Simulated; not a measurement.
# K2F6Co2, r2SCAN: a self-consistent calculation at fixed positions

Program: an electronic-structure code (development build), plane waves with its own PAW datasets. The cell is strained, with displaced atoms. It was generated, and needn't be a real material.

## Input

Lengths are in Å, energies in eV and positions fractional. Keys for the starting density, mixing and convergence are left out.

```yaml
crystal:
  lattice:
    - [4.104362, -0.001238, -4.103265]
    - [-0.000395, 4.10402, 0.000843]
    - [4.104349, 0.000449, 4.103252]
  atoms:
    - { symbol: K, position: [0.003565, 0.002731, 0.995054], spin: 0.0 }
    - { symbol: K, position: [0.511133, 0.019043, 0.506479], spin: 0.0 }
    - { symbol: F, position: [0.262429, 0.523946, 0.748818], spin: 0.0 }
    - { symbol: F, position: [0.723802, 0.495407, 0.257523], spin: 0.0 }
    - { symbol: F, position: [0.991556, 0.017294, 0.509552], spin: 0.0 }
    - { symbol: F, position: [0.489371, 0.985988, 0.019376], spin: 0.0 }
    - { symbol: F, position: [0.240605, 0.494021, 0.270617], spin: 0.0 }
    - { symbol: F, position: [0.754402, 0.520623, 0.761714], spin: 0.0 }
    - { symbol: Co, position: [0.998247, 0.506168, 0.498122], spin: 3.0 }
    - { symbol: Co, position: [0.51959, 0.486663, 0.997902], spin: -3.0 }
kpoints:
  mp_grid: { grid: [3, 5, 3], shift: [0.5, 0.0, 0.5] }
magnetization:
  spin_polarized: true
scf:
  occupations: { method: fermi_dirac }
hamiltonian:
  pseudopotentials: { kind: paw }
  xc: r2scan
basis:
  ecutwfc: 500
```

## Result

- Free energy: -18215.0477 eV per cell, -1821.5048 eV per atom (its zero depends on the PAW datasets)
- Energy extrapolated to zero smearing: -18215.0475 eV per cell
- Valence electrons: 94
- k-points at the start of the run: 23
- Spin: collinear
- Total spin moment of the cell: about 0.0 μB

Electrons near each atom are the smooth valence density's integral over a sphere (radii in Å: K 1.40, F 0.96, Co 1.39). The spheres may overlap, only waves up to 11 Å⁻¹ are summed, and the values aren't ionic charges. The spin moments are the program's own, from other spheres that don't overlap.

| Atom | Electrons | Spin moment, μB |
|---|---|---|
| K 1 | 7.81 | 0.00 |
| K 2 | 7.82 | 0.00 |
| F 3 | 6.73 | 0.00 |
| F 4 | 6.76 | -0.02 |
| F 5 | 6.75 | 0.06 |
| F 6 | 6.75 | -0.06 |
| F 7 | 6.74 | 0.03 |
| F 8 | 6.76 | -0.01 |
| Co 9 | 16.38 | 2.54 |
| Co 10 | 16.49 | -2.53 |

Long-wave Fourier components of the smooth valence density, as its integral over the cell times exp(-iG·r), in electrons:

| h k l | d, Å | Re | Im |
|---|---|---|---|
| 1 0 0 | 5.804 | -0.94 | 2.18 |
| 0 0 1 | 5.804 | -0.80 | 0.18 |
| 1 0 1 | 4.104 | -27.8 | 2.32 |
| 0 1 0 | 4.104 | -27.7 | -0.29 |
| 1 0 -1 | 4.103 | -27.5 | 0.19 |
| 1 -1 0 | 3.352 | 0.51 | -2.46 |
| 0 1 1 | 3.351 | -1.19 | 0.30 |
| 0 1 -1 | 3.351 | 2.59 | 0.12 |
| 1 1 0 | 3.350 | 1.09 | -0.53 |
| 1 -1 1 | 2.902 | 23.2 | -2.57 |
| 1 -1 -1 | 2.902 | 23.2 | -4.14 |
| 2 0 0 | 2.902 | 23.2 | -3.59 |
| 0 0 2 | 2.902 | 23.4 | 1.20 |
| 1 1 1 | 2.902 | 23.2 | -2.24 |

This state isn't known to be the ground state.
